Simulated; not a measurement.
# ZnP2K4, r2SCAN: a self-consistent calculation at fixed positions

Program: an electronic-structure code (development build), plane waves with its own PAW datasets. The cell is disordered. It was generated, and needn't be a real material.

## Input

Lengths are in Å, energies in eV and positions fractional. Keys for the starting density, mixing and convergence are left out.

```yaml
crystal:
  lattice:
    - [6.467491, 0.763789, -0.398765]
    - [-0.429318, 6.628237, -0.296001]
    - [-0.515931, -1.904989, 5.993465]
  atoms:
    - { symbol: Zn, position: [0.663235, 0.127656, 0.650359] }
    - { symbol: P, position: [0.412889, 0.84417, 0.120437] }
    - { symbol: P, position: [0.360494, 0.24763, 0.137643] }
    - { symbol: K, position: [0.103199, 0.459516, 0.798631] }
    - { symbol: K, position: [0.873843, 0.983411, 0.081998] }
    - { symbol: K, position: [0.228708, 0.883699, 0.577469] }
    - { symbol: K, position: [0.746463, 0.558611, 0.304693] }
kpoints:
  mp_grid: { grid: [3, 3, 3], shift: [0.0, 0.0, 0.0] }
magnetization:
  spin_polarized: false
scf:
  occupations: { method: fermi_dirac }
  lower_state_search: "off"
hamiltonian:
  pseudopotentials: { kind: paw }
  xc: r2scan
basis:
  ecutwfc: 500
```

## Result

- Free energy: -11013.6010 eV per cell, -1573.3716 eV per atom (its zero depends on the PAW datasets)
- Energy extrapolated to zero smearing: -11013.5846 eV per cell
- Valence electrons: 58
- k-points at the start of the run: 14
- Spin: not polarised

Electrons near each atom are the smooth valence density's integral over a sphere (radii in Å: Zn 1.40, P 1.39, K 1.40). The spheres may overlap, only waves up to 11 Å⁻¹ are summed, and the values aren't ionic charges.

| Atom | Electrons |
|---|---|
| Zn 1 | 10.88 |
| P 2 | 4.16 |
| P 3 | 4.09 |
| K 4 | 7.84 |
| K 5 | 7.84 |
| K 6 | 7.84 |
| K 7 | 7.85 |

Long-wave Fourier components of the smooth valence density, as its integral over the cell times exp(-iG·r), in electrons:

| h k l | d, Å | Re | Im |
|---|---|---|---|
| 1 0 0 | 6.425 | 0.01 | 4.75 |
| 0 1 0 | 6.257 | 8.79 | -1.99 |
| 0 0 1 | 5.857 | -0.96 | 2.77 |
| 0 1 -1 | 5.236 | -8.76 | -3.82 |
| 1 0 -1 | 4.737 | -0.79 | -4.45 |
| 1 -1 0 | 4.491 | -10.4 | -0.46 |
| 1 1 0 | 4.474 | 0.85 | 5.61 |
| 1 1 -1 | 4.382 | 7.02 | 3.45 |
| 1 0 1 | 4.010 | 9.55 | 0.77 |
| 1 -1 1 | 3.798 | 2.28 | -7.44 |
| 0 1 1 | 3.703 | 5.59 | 2.88 |
| 1 -1 -1 | 3.368 | 16.6 | 24.5 |
| 0 2 -1 | 3.247 | 1.41 | 4.29 |
| 2 0 0 | 3.212 | -12.8 | -5.77 |

This state isn't known to be the ground state.
